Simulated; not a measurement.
# W, LDA with spin-orbit coupling: a self-consistent calculation at fixed positions

Program: an electronic-structure code (development build), plane waves with its own PAW datasets. The cell matches entry 9006509 of the Crystallography Open Database, at 0.978 times its volume per atom.

## Input

Lengths are in Å, energies in eV and positions fractional. Keys for the starting density, mixing and convergence are left out.

```yaml
crystal:
  lattice:
    - [-1.60184968, 1.60184968, 1.60184968]
    - [1.60184968, -1.60184968, 1.60184968]
    - [1.60184968, 1.60184968, -1.60184968]
  atoms:
    - { symbol: W, position: [0.0, 0.0, 0.0], spin: 1, spin_axis: [0.57735, 0.57735, -0.57735] }
kpoints:
  mp_grid: { grid: [8, 8, 8], shift: [0.0, 0.0, 0.0] }
magnetization:
  noncollinear: true
  spin_orbit: true
scf:
  occupations: { method: fermi_dirac }
hamiltonian:
  pseudopotentials: { kind: paw_fr }
  xc: lda
basis:
  ecutwfc: 420
```

## Result

- Free energy: -10153.4913 eV per cell, -10153.4913 eV per atom (its zero depends on the PAW datasets)
- Energy extrapolated to zero smearing: -10153.4875 eV per cell
- Valence electrons: 14
- k-points at the start of the run: 65
- Spin: spinor wavefunctions, with every site's spin moment under 0.01 μB

Electrons near each atom are the smooth valence density's integral over a sphere (radii in Å: W 1.40). The spheres may overlap, only waves up to 11 Å⁻¹ are summed, and the values aren't ionic charges.

| Atom | Electrons |
|---|---|
| W 1 | 12.59 |

Long-wave Fourier components of the smooth valence density, as its integral over the cell times exp(-iG·r), in electrons:

| h k l | d, Å | Re | Im |
|---|---|---|---|
| 0 0 1 | 2.265 | 4.88 | 0.00 |
| 0 1 0 | 2.265 | 4.88 | 0.00 |
| 0 1 -1 | 2.265 | 4.88 | 0.00 |
| 1 0 0 | 2.265 | 4.88 | 0.00 |
| 1 0 -1 | 2.265 | 4.88 | 0.00 |
| 1 -1 0 | 2.265 | 4.88 | 0.00 |
| 1 1 -1 | 1.602 | 2.21 | 0.00 |
| 1 -1 1 | 1.602 | 2.21 | 0.00 |
| 1 -1 -1 | 1.602 | 2.21 | 0.00 |
| 0 1 1 | 1.308 | 1.07 | 0.00 |
| 0 1 -2 | 1.308 | 1.07 | 0.00 |
| 0 2 -1 | 1.308 | 1.07 | 0.00 |
| 1 0 1 | 1.308 | 1.07 | 0.00 |
| 1 0 -2 | 1.308 | 1.07 | 0.00 |

This state isn't known to be the ground state.
